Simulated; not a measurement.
# Au3Y3In3, a composed functional: a self-consistent calculation at fixed positions

Program: an electronic-structure code (development build), plane waves with its own PAW datasets. The cell is a known structure type with other elements put in, at an estimated volume, with no exact symmetry. It was generated, and needn't be a real material.

## Input

Lengths are in Å, energies in eV and positions fractional. Keys for the starting density, mixing and convergence are left out.

```yaml
crystal:
  lattice:
    - [3.7303156, 6.48740215, 0.26067349]
    - [-4.09134516, 6.69584208, 0.12403379]
    - [0.0694128, 0.11283164, 4.02527034]
  atoms:
    - { symbol: Au, position: [0.317028, 0.339037, 0.014147] }
    - { symbol: Au, position: [0.678358, 0.600265, 0.049487] }
    - { symbol: "Y", position: [0.560645, 0.38564, 0.589131] }
    - { symbol: "Y", position: [0.39988, 0.989397, 0.499545] }
    - { symbol: "Y", position: [0.978591, 0.585943, 0.447701] }
    - { symbol: Au, position: [0.979921, 0.003557, 0.523564] }
    - { symbol: In, position: [0.254886, 0.746069, 0.020052] }
    - { symbol: In, position: [0.711452, 0.061445, 0.998276] }
    - { symbol: In, position: [0.943843, 0.242454, 0.940614] }
kpoints:
  mp_grid: { grid: [3, 3, 5], shift: [0.5, 0.0, 0.0] }
magnetization:
  spin_polarized: false
scf:
  occupations: { method: fermi_dirac }
  lower_state_search: "off"
hamiltonian:
  pseudopotentials: { kind: paw }
  xc: { exchange: rpbe, correlation: pbe }
basis:
  ecutwfc: 420
```

## Result

- Free energy: -67878.8505 eV per cell, -7542.0945 eV per atom (its zero depends on the PAW datasets)
- Energy extrapolated to zero smearing: -67878.7714 eV per cell
- Valence electrons: 129
- k-points at the start of the run: 23
- Spin: not polarised

Electrons near each atom are the smooth valence density's integral over a sphere (radii in Å: Au 1.40, Y 1.40, In 1.40). The spheres may overlap, only waves up to 11 Å⁻¹ are summed, and the values aren't ionic charges.

| Atom | Electrons |
|---|---|
| Au 1 | 18.03 |
| Au 2 | 17.99 |
| Y 3 | 9.09 |
| Y 4 | 8.77 |
| Y 5 | 8.81 |
| Au 6 | 18.11 |
| In 7 | 11.54 |
| In 8 | 11.76 |
| In 9 | 11.79 |

Long-wave Fourier components of the smooth valence density, as its integral over the cell times exp(-iG·r), in electrons:

| h k l | d, Å | Re | Im |
|---|---|---|---|
| 0 1 0 | 6.885 | -0.63 | -9.90 |
| 1 1 0 | 6.576 | 15.1 | 0.64 |
| 1 0 0 | 6.557 | 3.29 | 4.81 |
| 0 0 1 | 4.018 | 21.8 | 0.24 |
| 1 2 0 | 3.917 | 30.5 | 8.46 |
| 1 -1 0 | 3.905 | 15.3 | 0.21 |
| 2 1 0 | 3.735 | 26.0 | 1.07 |
| 1 0 1 | 3.522 | -15.5 | 3.27 |
| 1 1 1 | 3.522 | -5.48 | 6.69 |
| 0 1 -1 | 3.473 | -28.1 | -11.3 |
| 0 1 1 | 3.467 | -10.4 | -0.73 |
| 0 2 0 | 3.442 | 10.1 | -6.85 |
| 1 1 -1 | 3.343 | -3.91 | -9.84 |
| 1 0 -1 | 3.337 | -13.4 | -1.01 |

This state isn't known to be the ground state.
